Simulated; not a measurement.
# Ti2Si4, r2SCAN: a self-consistent calculation at fixed positions

Program: an electronic-structure code (development build), plane waves with its own PAW datasets. The cell is strained, with displaced atoms. It was generated, and needn't be a real material.

## Input

Lengths are in Å, energies in eV and positions fractional. Keys for the starting density, mixing and convergence are left out.

```yaml
crystal:
  lattice:
    - [-4.220167, 2.416507, 0.036239]
    - [-0.052373, 2.390863, 4.277888]
    - [4.163487, 2.318881, -0.01023]
  atoms:
    - { symbol: Ti, position: [0.983116, 0.021533, 0.99316] }
    - { symbol: Ti, position: [0.744175, 0.446987, 0.236329] }
    - { symbol: Si, position: [0.657598, 0.986296, 0.322569] }
    - { symbol: Si, position: [0.343688, 0.979221, 0.643953] }
    - { symbol: Si, position: [0.089882, 0.558943, 0.835023] }
    - { symbol: Si, position: [0.420804, 0.486807, 0.649854] }
kpoints:
  mp_grid: { grid: [5, 4, 5], shift: [0.5, 0.5, 0.0] }
magnetization:
  spin_polarized: false
scf:
  occupations: { method: methfessel_paxton, width: 0.0571 }
  lower_state_search: "off"
hamiltonian:
  pseudopotentials: { kind: paw }
  xc: r2scan
basis:
  ecutwfc: 500
```

## Result

- Free energy: -7566.0943 eV per cell, -1261.0157 eV per atom (its zero depends on the PAW datasets)
- Energy extrapolated to zero smearing: -7566.0944 eV per cell
- Valence electrons: 40
- k-points at the start of the run: 50
- Spin: not polarised

Electrons near each atom are the smooth valence density's integral over a sphere (radii in Å: Ti 1.40, Si 1.40). The spheres may overlap, only waves up to 11 Å⁻¹ are summed, and the values aren't ionic charges.

| Atom | Electrons |
|---|---|
| Ti 1 | 11.16 |
| Ti 2 | 11.36 |
| Si 3 | 3.75 |
| Si 4 | 3.68 |
| Si 5 | 3.87 |
| Si 6 | 3.95 |

Long-wave Fourier components of the smooth valence density, as its integral over the cell times exp(-iG·r), in electrons:

| h k l | d, Å | Re | Im |
|---|---|---|---|
| 0 1 0 | 4.264 | 0.52 | -3.25 |
| 1 0 -1 | 4.191 | -1.53 | 1.21 |
| 1 1 0 | 3.764 | 10.3 | -6.01 |
| 1 0 0 | 3.720 | 6.16 | 7.69 |
| 0 1 1 | 3.687 | 2.81 | 4.11 |
| 0 0 1 | 3.676 | 7.23 | -5.36 |
| 1 1 -1 | 3.006 | 13.9 | 1.45 |
| 1 -1 -1 | 2.973 | 12.5 | -1.17 |
| 1 1 1 | 2.367 | 0.61 | -2.23 |
| 1 2 0 | 2.364 | 1.34 | 2.70 |
| 2 1 -1 | 2.348 | 4.88 | 6.29 |
| 0 2 1 | 2.337 | 9.26 | -5.21 |
| 1 -1 0 | 2.332 | 3.48 | -3.83 |
| 2 0 -1 | 2.329 | 6.20 | -5.53 |

This state isn't known to be the ground state.
